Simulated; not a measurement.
# Sr4H4Br4, r2SCAN: a self-consistent calculation at fixed positions

Program: an electronic-structure code (development build), plane waves with its own PAW datasets. The cell is a slab in vacuum. It was generated, and needn't be a real material.

## Input

Lengths are in Å, energies in eV and positions fractional. Keys for the starting density, mixing and convergence are left out.

```yaml
crystal:
  lattice:
    - [7.375849, 0.0, 0.0]
    - [0.036988, 4.368406, 0.0]
    - [0.0, 0.0, 20.633437]
  atoms:
    - { symbol: Sr, position: [0.169646, 0.056457, 0.053891] }
    - { symbol: Sr, position: [0.140472, 0.028322, 0.264606] }
    - { symbol: Sr, position: [0.851972, 0.486852, 0.147975] }
    - { symbol: Sr, position: [0.820844, 0.476655, 0.376212] }
    - { symbol: H, position: [0.977096, 0.94433, 0.158342] }
    - { symbol: H, position: [0.9691, 0.111305, 0.36857] }
    - { symbol: H, position: [0.981659, 0.504277, 0.052768] }
    - { symbol: H, position: [0.949002, 0.508969, 0.267212] }
    - { symbol: Br, position: [0.657517, 0.972759, 0.06447] }
    - { symbol: Br, position: [0.676481, 0.007506, 0.266144] }
    - { symbol: Br, position: [0.298131, 0.496468, 0.155387] }
    - { symbol: Br, position: [0.307408, 0.592891, 0.369501] }
kpoints:
  mp_grid: { grid: [3, 4, 1], shift: [0.5, 0.0, 0.0] }
magnetization:
  spin_polarized: false
scf:
  occupations: { method: fermi_dirac }
  lower_state_search: "off"
hamiltonian:
  pseudopotentials: { kind: paw }
  xc: r2scan
basis:
  ecutwfc: 500
```

## Result

- Free energy: -25470.5871 eV per cell, -2122.5489 eV per atom (its zero depends on the PAW datasets)
- Energy extrapolated to zero smearing: -25470.5871 eV per cell
- Valence electrons: 72
- k-points at the start of the run: 7
- Spin: not polarised

Electrons near each atom are the smooth valence density's integral over a sphere (radii in Å: Sr 1.40, H 0.66, Br 1.40). The spheres may overlap, only waves up to 11 Å⁻¹ are summed, and the values aren't ionic charges.

| Atom | Electrons |
|---|---|
| Sr 1 | 7.95 |
| Sr 2 | 7.96 |
| Sr 3 | 8.04 |
| Sr 4 | 8.03 |
| H 5 | 0.68 |
| H 6 | 0.70 |
| H 7 | 0.66 |
| H 8 | 0.66 |
| Br 9 | 6.11 |
| Br 10 | 6.10 |
| Br 11 | 6.14 |
| Br 12 | 6.08 |

Long-wave Fourier components of the smooth valence density, as the integral over the cell of the density times exp(-iG·r), in electrons:

| h k l | d, Å | Re | Im |
|---|---|---|---|
| 0 0 1 | 20.633 | 12.7 | -51.0 |
| 0 0 2 | 10.317 | -10.0 | -6.98 |
| 1 0 0 | 7.376 | 11.9 | 0.37 |
| 1 0 1 | 6.945 | 2.90 | -11.0 |
| 1 0 -1 | 6.945 | 1.27 | 6.71 |
| 0 0 3 | 6.878 | 8.07 | -13.6 |
| 1 0 2 | 6.000 | -4.21 | -2.32 |
| 1 0 -2 | 6.000 | -1.44 | 0.93 |
| 0 0 4 | 5.158 | -10.2 | -11.0 |
| 1 0 3 | 5.030 | 1.83 | -2.18 |
| 1 0 -3 | 5.030 | -1.49 | -0.09 |
| 0 1 0 | 4.368 | 0.00 | -1.99 |
| 0 1 1 | 4.274 | 7.28 | -0.59 |
| 0 1 -1 | 4.274 | 9.69 | -3.51 |

This state isn't known to be the ground state.
